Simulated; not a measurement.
# Lu2I2O2, r2SCAN: a self-consistent calculation at fixed positions

Program: an electronic-structure code (development build), plane waves with its own PAW datasets. The cell is a known structure type with other elements put in, at an estimated volume, with no exact symmetry. It was generated, and needn't be a real material.

## Input

Lengths are in Å, energies in eV and positions fractional. Keys for the starting density, mixing and convergence are left out.

```yaml
crystal:
  lattice:
    - [3.73044052, -0.03021358, -0.10443204]
    - [-0.03021358, 3.80865611, 0.0988387]
    - [-0.24870563, 0.23538356, 9.19019492]
  atoms:
    - { symbol: Lu, position: [0.719252, 0.732359, 0.383451] }
    - { symbol: Lu, position: [0.255001, 0.254768, 0.60954] }
    - { symbol: I, position: [0.249106, 0.269031, 0.172748] }
    - { symbol: I, position: [0.759695, 0.680411, 0.818826] }
    - { symbol: O, position: [0.785126, 0.2373, 0.488224] }
    - { symbol: O, position: [0.222023, 0.743242, 0.481526] }
kpoints:
  mp_grid: { grid: [5, 5, 2], shift: [0.0, 0.5, 0.0] }
magnetization:
  spin_polarized: false
scf:
  occupations: { method: fermi_dirac }
  lower_state_search: "off"
hamiltonian:
  pseudopotentials: { kind: paw }
  xc: r2scan
basis:
  ecutwfc: 500
```

## Result

- Free energy: -45692.0981 eV per cell, -7615.3497 eV per atom (its zero depends on the PAW datasets)
- Energy extrapolated to zero smearing: -45692.0981 eV per cell
- Valence electrons: 96
- k-points at the start of the run: 26
- Spin: not polarised

Electrons near each atom are the smooth valence density's integral over a sphere (radii in Å: Lu 1.40, I 1.40, O 0.95). The spheres may overlap, only waves up to 11 Å⁻¹ are summed, and the values aren't ionic charges.

| Atom | Electrons |
|---|---|
| Lu 1 | 23.30 |
| Lu 2 | 23.11 |
| I 3 | 15.19 |
| I 4 | 15.17 |
| O 5 | 5.89 |
| O 6 | 5.89 |

Long-wave Fourier components of the smooth valence density, as its integral over the cell times exp(-iG·r), in electrons:

| h k l | d, Å | Re | Im |
|---|---|---|---|
| 0 0 1 | 9.171 | -33.4 | -1.59 |
| 0 0 2 | 4.585 | 0.68 | 1.46 |
| 0 1 0 | 3.805 | -9.12 | -1.15 |
| 1 0 0 | 3.726 | -1.52 | -0.42 |
| 0 1 1 | 3.579 | 3.92 | -2.62 |
| 1 0 -1 | 3.519 | -1.73 | -2.21 |
| 0 1 -1 | 3.453 | -5.74 | 1.80 |
| 1 0 1 | 3.388 | 4.80 | 2.60 |
| 0 0 3 | 3.057 | -10.5 | -3.03 |
| 0 1 2 | 3.004 | -46.2 | -5.48 |
| 1 0 -2 | 2.972 | 50.0 | -0.34 |
| 0 1 -2 | 2.857 | 51.2 | 1.72 |
| 1 0 2 | 2.818 | -46.3 | -4.18 |
| 1 -1 0 | 2.681 | 40.8 | -1.21 |

This state isn't known to be the ground state.
